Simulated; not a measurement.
# PSnIr, a composed functional: a self-consistent calculation at fixed positions

Program: an electronic-structure code (development build), plane waves with its own PAW datasets. The cell is a known structure type with other elements put in, then strained and with its atoms displaced. It was generated, and needn't be a real material.

## Input

Lengths are in Å, energies in eV and positions fractional. Keys for the starting density, mixing and convergence are left out.

```yaml
crystal:
  lattice:
    - [-0.019664, 3.10329, 3.054744]
    - [3.21784, -0.065316, 3.100397]
    - [3.188793, 3.119896, -0.036269]
  atoms:
    - { symbol: P, position: [0.944558, 0.02555, 0.028983] }
    - { symbol: Sn, position: [0.318078, 0.263107, 0.216788] }
    - { symbol: Ir, position: [0.473576, 0.486234, 0.489672] }
kpoints:
  mp_grid: { grid: [5, 5, 5], shift: [0.0, 0.5, 0.5] }
magnetization:
  spin_polarized: false
scf:
  occupations: { method: fermi_dirac }
  lower_state_search: "off"
hamiltonian:
  pseudopotentials: { kind: paw }
  xc: { exchange: r2scan, correlation: pbe }
basis:
  ecutwfc: 500
```

## Result

- Free energy: -18740.7517 eV per cell, -6246.9172 eV per atom (its zero depends on the PAW datasets)
- Energy extrapolated to zero smearing: -18740.7280 eV per cell
- Valence electrons: 36
- k-points at the start of the run: 63
- Spin: not polarised

Electrons near each atom are the smooth valence density's integral over a sphere (radii in Å: P 1.39, Sn 1.40, Ir 1.40). The spheres may overlap, only waves up to 11 Å⁻¹ are summed, and the values aren't ionic charges.

| Atom | Electrons |
|---|---|
| P 1 | 4.43 |
| Sn 2 | 12.60 |
| Ir 3 | 15.96 |

Long-wave Fourier components of the smooth valence density, as its integral over the cell times exp(-iG·r), in electrons:

| h k l | d, Å | Re | Im |
|---|---|---|---|
| 0 1 0 | 3.691 | -10.1 | -10.9 |
| 0 0 1 | 3.647 | -7.39 | -10.4 |
| 1 0 0 | 3.619 | -13.1 | -9.62 |
| 1 1 1 | 3.590 | -5.91 | 5.20 |
| 0 1 1 | 3.213 | 3.89 | -0.11 |
| 1 0 1 | 3.143 | 3.82 | 4.61 |
| 1 1 0 | 3.095 | 4.51 | 7.09 |
| 1 -1 0 | 2.264 | 13.4 | -1.20 |
| 0 1 -1 | 2.235 | 13.4 | -1.58 |
| 1 2 1 | 2.232 | 12.5 | 0.39 |
| 1 1 2 | 2.230 | 13.0 | 1.94 |
| 1 0 -1 | 2.226 | 12.2 | -2.58 |
| 2 1 1 | 2.177 | 10.7 | -0.60 |
| 0 2 1 | 1.941 | -5.33 | 3.57 |

This state isn't known to be the ground state.
